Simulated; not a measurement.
# RbF3V, LDA with spin-orbit coupling: a self-consistent calculation at fixed positions

Program: an electronic-structure code (development build), plane waves with its own PAW datasets. The cell is strained, with displaced atoms. It was generated, and needn't be a real material.

## Input

Lengths are in Å, energies in eV and positions fractional. Keys for the starting density, mixing and convergence are left out.

```yaml
crystal:
  lattice:
    - [4.249714, -1.0e-06, 8.4e-05]
    - [-1.0e-06, 4.249591, 0.000103]
    - [8.4e-05, 0.000103, 4.24968]
  atoms:
    - { symbol: Rb, position: [0.01765, 0.959359, 0.988009] }
    - { symbol: F, position: [0.483424, 0.48084, 0.00912] }
    - { symbol: F, position: [0.993273, 0.500669, 0.522839] }
    - { symbol: F, position: [0.51648, 0.02359, 0.477678] }
    - { symbol: V, position: [0.485791, 0.501926, 0.520209], spin: 2, spin_axis: [0.01985, 0.63318, 0.77375] }
kpoints:
  mp_grid: { grid: [4, 4, 4], shift: [0.5, 0.5, 0.5] }
magnetization:
  noncollinear: true
  spin_orbit: true
scf:
  occupations: { method: cold, width: 0.1767 }
hamiltonian:
  pseudopotentials: { kind: paw_fr }
  xc: lda
basis:
  ecutwfc: 420
```

## Result

- Free energy: -8417.2187 eV per cell, -1683.4437 eV per atom (its zero depends on the PAW datasets)
- Energy extrapolated to zero smearing: -8417.2187 eV per cell
- Valence electrons: 43
- k-points at the start of the run: 64
- Spin: spinor wavefunctions
- Total spin moment of the cell: about (0.1, 1.9, 2.3) μB

Electrons near each atom are the smooth valence density's integral over a sphere (radii in Å: Rb 1.40, F 0.96, V 1.40). The spheres may overlap, only waves up to 11 Å⁻¹ are summed, and the values aren't ionic charges. The spin moments are the program's own, under a smooth weight round each atom that overlaps its neighbours', so an atom can show some of a neighbour's spin and they needn't add up to the total.

| Atom | Electrons | Spin moment (x, y, z), μB |
|---|---|---|
| Rb 1 | 7.46 | 0.00, 0.00, 0.01 |
| F 2 | 6.68 | 0.00, 0.12, 0.15 |
| F 3 | 6.68 | 0.00, 0.12, 0.15 |
| F 4 | 6.68 | 0.00, 0.12, 0.14 |
| V 5 | 12.13 | 0.05, 1.51, 1.85 |

Long-wave Fourier components of the smooth valence density, as its integral over the cell times exp(-iG·r), in electrons:

| h k l | d, Å | Re | Im |
|---|---|---|---|
| 1 0 0 | 4.250 | -10.4 | -1.29 |
| 0 0 1 | 4.250 | -10.3 | 1.38 |
| 0 1 0 | 4.250 | -10.7 | -0.05 |
| 1 0 1 | 3.005 | 7.06 | 0.04 |
| 0 1 1 | 3.005 | 6.68 | -0.93 |
| 1 -1 0 | 3.005 | 6.73 | -1.24 |
| 1 1 0 | 3.005 | 7.01 | 3.65 |
| 1 0 -1 | 3.005 | 6.78 | -2.20 |
| 0 1 -1 | 3.005 | 7.18 | 3.08 |
| 1 1 1 | 2.454 | 10.1 | 0.78 |
| 1 -1 -1 | 2.454 | 10.0 | -2.29 |
| 1 -1 1 | 2.454 | 10.0 | -0.61 |
| 1 1 -1 | 2.454 | 9.78 | -0.90 |
| 2 0 0 | 2.125 | 20.7 | 0.99 |

This state isn't known to be the ground state.
